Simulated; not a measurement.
# FeCrS2, a composed functional: a self-consistent calculation at fixed positions

Program: an electronic-structure code (development build), plane waves with its own PAW datasets. The cell is a known structure type with other elements put in, at an estimated volume. It was generated, and needn't be a real material.

## Input

Lengths are in Å, energies in eV and positions fractional. Keys for the starting density, mixing and convergence are left out.

```yaml
crystal:
  lattice:
    - [1.74307448, 3.01909128, 0.0]
    - [-1.74307448, 3.01909128, 0.0]
    - [0.0, -2.01272786, 6.22918409]
  atoms:
    - { symbol: Fe, position: [0.1475, 0.1475, 0.4425] }
    - { symbol: Cr, position: [0.0, 0.0, 0.0] }
    - { symbol: S, position: [0.2661, 0.2661, 0.7983] }
    - { symbol: S, position: [0.7417, 0.7417, 0.2251] }
kpoints:
  mp_grid: { grid: [6, 6, 3], shift: [0.0, 0.0, 0.5] }
magnetization:
  spin_polarized: false
scf:
  occupations: { method: fermi_dirac }
  lower_state_search: "off"
hamiltonian:
  pseudopotentials: { kind: paw }
  xc: { exchange: r2scan, correlation: pbe }
basis:
  ecutwfc: 500
```

## Result

- Free energy: -9679.1398 eV per cell, -2419.7849 eV per atom (its zero depends on the PAW datasets)
- Energy extrapolated to zero smearing: -9679.0511 eV per cell
- Valence electrons: 42
- k-points at the start of the run: 34
- Spin: not polarised

Electrons near each atom are the smooth valence density's integral over a sphere (radii in Å: Fe 1.40, Cr 1.40, S 1.32). The spheres may overlap, only waves up to 11 Å⁻¹ are summed, and the values aren't ionic charges.

| Atom | Electrons |
|---|---|
| Fe 1 | 15.55 |
| Cr 2 | 13.48 |
| S 3 | 5.57 |
| S 4 | 5.54 |

Long-wave Fourier components of the smooth valence density, as its integral over the cell times exp(-iG·r), in electrons:

| h k l | d, Å | Re | Im |
|---|---|---|---|
| 0 0 1 | 6.229 | 1.10 | -5.28 |
| 0 0 2 | 3.115 | 13.3 | 8.48 |
| 1 0 0 | 2.980 | 15.8 | -9.11 |
| 1 1 -1 | 2.980 | 15.8 | 9.10 |
| 0 1 0 | 2.980 | 15.8 | -9.11 |
| 0 1 -1 | 2.873 | 1.24 | 10.4 |
| 1 0 -1 | 2.873 | 1.24 | 10.4 |
| 1 1 0 | 2.873 | 1.24 | -10.4 |
| 0 1 1 | 2.536 | 3.00 | 5.14 |
| 1 0 1 | 2.536 | 3.00 | 5.14 |
| 1 1 -2 | 2.536 | 3.00 | -5.14 |
| 1 0 -2 | 2.349 | 5.86 | -9.76 |
| 0 1 -2 | 2.349 | 5.86 | -9.76 |
| 1 1 1 | 2.349 | 5.86 | 9.76 |

This state isn't known to be the ground state.
